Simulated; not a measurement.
# O6Ti2B2, a composed functional: a self-consistent calculation at fixed positions

Program: an electronic-structure code (development build), plane waves with its own PAW datasets. The cell is strained, with displaced atoms. It was generated, and needn't be a real material.

## Input

Lengths are in Å, energies in eV and positions fractional. Keys for the starting density, mixing and convergence are left out.

```yaml
crystal:
  lattice:
    - [2.374652, 4.129105, -0.00014]
    - [-2.379784, 4.132067, -0.009444]
    - [0.011633, -2.759622, 5.085844]
  atoms:
    - { symbol: O, position: [0.955817, 0.248001, 0.752213] }
    - { symbol: O, position: [0.553075, 0.95364, 0.756911] }
    - { symbol: O, position: [0.252665, 0.541127, 0.753947] }
    - { symbol: O, position: [0.046478, 0.748847, 0.251867] }
    - { symbol: O, position: [0.463083, 0.043032, 0.260733] }
    - { symbol: O, position: [0.748387, 0.453577, 0.25234] }
    - { symbol: Ti, position: [0.998303, 0.9945, 0.998424] }
    - { symbol: Ti, position: [0.498256, 0.504537, 0.495965] }
    - { symbol: B, position: [0.254746, 0.24966, 0.757461] }
    - { symbol: B, position: [0.743305, 0.751097, 0.24276] }
kpoints:
  mp_grid: { grid: [5, 5, 4], shift: [0.0, 0.0, 0.5] }
magnetization:
  spin_polarized: false
scf:
  occupations: { method: fermi_dirac }
  lower_state_search: "off"
hamiltonian:
  pseudopotentials: { kind: paw }
  xc: { exchange: { slater: 0.53, b88: 0.47 }, correlation: pbe }
basis:
  ecutwfc: 420
```

## Result

- Free energy: -8583.9051 eV per cell, -858.3905 eV per atom (its zero depends on the PAW datasets)
- Energy extrapolated to zero smearing: -8583.7362 eV per cell
- Valence electrons: 66
- k-points at the start of the run: 50
- Spin: not polarised

Electrons near each atom are the smooth valence density's integral over a sphere (radii in Å: O 0.95, Ti 1.40, B 1.15). The spheres may overlap, only waves up to 11 Å⁻¹ are summed, and the values aren't ionic charges.

| Atom | Electrons |
|---|---|
| O 1 | 5.81 |
| O 2 | 5.83 |
| O 3 | 5.83 |
| O 4 | 5.82 |
| O 5 | 5.86 |
| O 6 | 5.81 |
| Ti 7 | 11.08 |
| Ti 8 | 11.07 |
| B 9 | 4.93 |
| B 10 | 4.99 |

Long-wave Fourier components of the smooth valence density, as its integral over the cell times exp(-iG·r), in electrons:

| h k l | d, Å | Re | Im |
|---|---|---|---|
| 0 0 1 | 5.083 | 0.12 | -0.14 |
| 1 1 -1 | 3.989 | 0.12 | 0.85 |
| 1 0 0 | 3.978 | -0.24 | 0.44 |
| 0 1 0 | 3.975 | 0.03 | 0.48 |
| 0 1 -1 | 3.634 | 8.72 | -0.18 |
| 1 1 0 | 3.628 | 9.09 | 0.67 |
| 1 0 -1 | 3.620 | 9.12 | -0.29 |
| 1 1 -2 | 2.805 | 19.4 | 0.13 |
| 1 0 1 | 2.801 | 19.5 | 0.50 |
| 0 1 1 | 2.793 | 19.3 | 0.35 |
| 0 0 2 | 2.541 | -12.9 | 1.86 |
| 0 1 -2 | 2.457 | -0.14 | 0.09 |
| 1 1 1 | 2.451 | -0.02 | 0.27 |
| 1 0 -2 | 2.448 | -0.08 | 0.50 |

This state isn't known to be the ground state.
